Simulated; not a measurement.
# Ge4I8Ba4F8, r2SCAN: a self-consistent calculation at fixed positions

Program: an electronic-structure code (development build), plane waves with its own PAW datasets. The cell is a stack of two films. It was generated, and needn't be a real material.

## Input

Lengths are in Å, energies in eV and positions fractional. Keys for the starting density, mixing and convergence are left out.

```yaml
crystal:
  lattice:
    - [4.300649, 0.024717, 0.018248]
    - [2.171728, 3.739858, 0.009718]
    - [0.17883, 0.006718, 42.171895]
  atoms:
    - { symbol: Ge, position: [0.785408, 0.245467, 0.068559] }
    - { symbol: Ge, position: [0.823856, 0.19047, 0.23703] }
    - { symbol: Ge, position: [0.854979, 0.143206, 0.384523] }
    - { symbol: Ge, position: [0.894156, 0.161055, 0.535987] }
    - { symbol: I, position: [0.125487, 0.56435, 0.111089] }
    - { symbol: I, position: [0.184829, 0.516325, 0.266815] }
    - { symbol: I, position: [0.1923, 0.535349, 0.417637] }
    - { symbol: I, position: [0.158973, 0.582072, 0.57951] }
    - { symbol: I, position: [0.527923, 0.903994, 0.041554] }
    - { symbol: I, position: [0.553348, 0.788225, 0.185996] }
    - { symbol: I, position: [0.557767, 0.790037, 0.342371] }
    - { symbol: I, position: [0.391074, 0.934019, 0.497017] }
    - { symbol: Ba, position: [0.518622, 0.029218, 0.676942] }
    - { symbol: Ba, position: [0.915395, 0.329002, 0.757619] }
    - { symbol: Ba, position: [0.286705, 0.637645, 0.846297] }
    - { symbol: Ba, position: [0.667237, 0.022955, 0.948996] }
    - { symbol: F, position: [0.961892, 0.280573, 0.690438] }
    - { symbol: F, position: [0.273363, 0.728028, 0.789007] }
    - { symbol: F, position: [0.506632, 0.002461, 0.87255] }
    - { symbol: F, position: [0.872495, 0.341116, 0.972888] }
    - { symbol: F, position: [0.268669, 0.604816, 0.648283] }
    - { symbol: F, position: [0.549395, 0.031909, 0.735607] }
    - { symbol: F, position: [0.95436, 0.345054, 0.826558] }
    - { symbol: F, position: [0.250124, 0.695285, 0.91668] }
kpoints:
  mp_grid: { grid: [5, 5, 1], shift: [0.5, 0.5, 0.0] }
magnetization:
  spin_polarized: false
scf:
  occupations: { method: fermi_dirac }
  lower_state_search: "off"
hamiltonian:
  pseudopotentials: { kind: paw }
  xc: r2scan
basis:
  ecutwfc: 500
```

## Result

- Free energy: -107796.1993 eV per cell, -4491.5083 eV per atom (its zero depends on the PAW datasets)
- Energy extrapolated to zero smearing: -107796.1987 eV per cell
- Valence electrons: 288
- k-points at the start of the run: 13
- Spin: not polarised

Electrons near each atom are the smooth valence density's integral over a sphere (radii in Å: Ge 1.40, I 1.40, Ba 1.40, F 0.96). The spheres may overlap, only waves up to 11 Å⁻¹ are summed, and the values aren't ionic charges.

| Atom | Electrons |
|---|---|
| Ge 1 | 12.70 |
| Ge 2 | 12.54 |
| Ge 3 | 12.56 |
| Ge 4 | 12.63 |
| I 5 | 15.06 |
| I 6 | 15.13 |
| I 7 | 15.14 |
| I 8 | 15.04 |
| I 9 | 15.21 |
| I 10 | 15.01 |
| I 11 | 15.06 |
| I 12 | 15.16 |
| Ba 13 | 7.50 |
| Ba 14 | 7.33 |
| Ba 15 | 7.39 |
| Ba 16 | 7.39 |
| F 17 | 6.79 |
| F 18 | 6.73 |
| F 19 | 6.72 |
| F 20 | 6.75 |
| F 21 | 6.71 |
| F 22 | 6.76 |
| F 23 | 6.74 |
| F 24 | 6.70 |

Long-wave Fourier components of the smooth valence density, as its integral over the cell times exp(-iG·r), in electrons:

| h k l | d, Å | Re | Im |
|---|---|---|---|
| 0 0 1 | 42.171 | -5.30 | -16.5 |
| 0 0 2 | 21.085 | 1.16 | -2.41 |
| 0 0 3 | 14.057 | -2.95 | -9.94 |
| 0 0 4 | 10.543 | 3.17 | -17.0 |
| 0 0 5 | 8.434 | -1.41 | -6.26 |
| 0 0 6 | 7.029 | -21.9 | -39.4 |
| 0 0 7 | 6.024 | -22.3 | 38.4 |
| 0 0 8 | 5.271 | -5.31 | -2.61 |
| 0 0 9 | 4.686 | -17.0 | 3.23 |
| 0 0 10 | 4.217 | -16.1 | 15.6 |
| 0 0 11 | 3.834 | -22.5 | -1.21 |
| 1 1 0 | 3.744 | 4.39 | -0.70 |
| 1 1 1 | 3.731 | -5.59 | -5.17 |
| 0 1 0 | 3.727 | -1.35 | 7.00 |

This state isn't known to be the ground state.
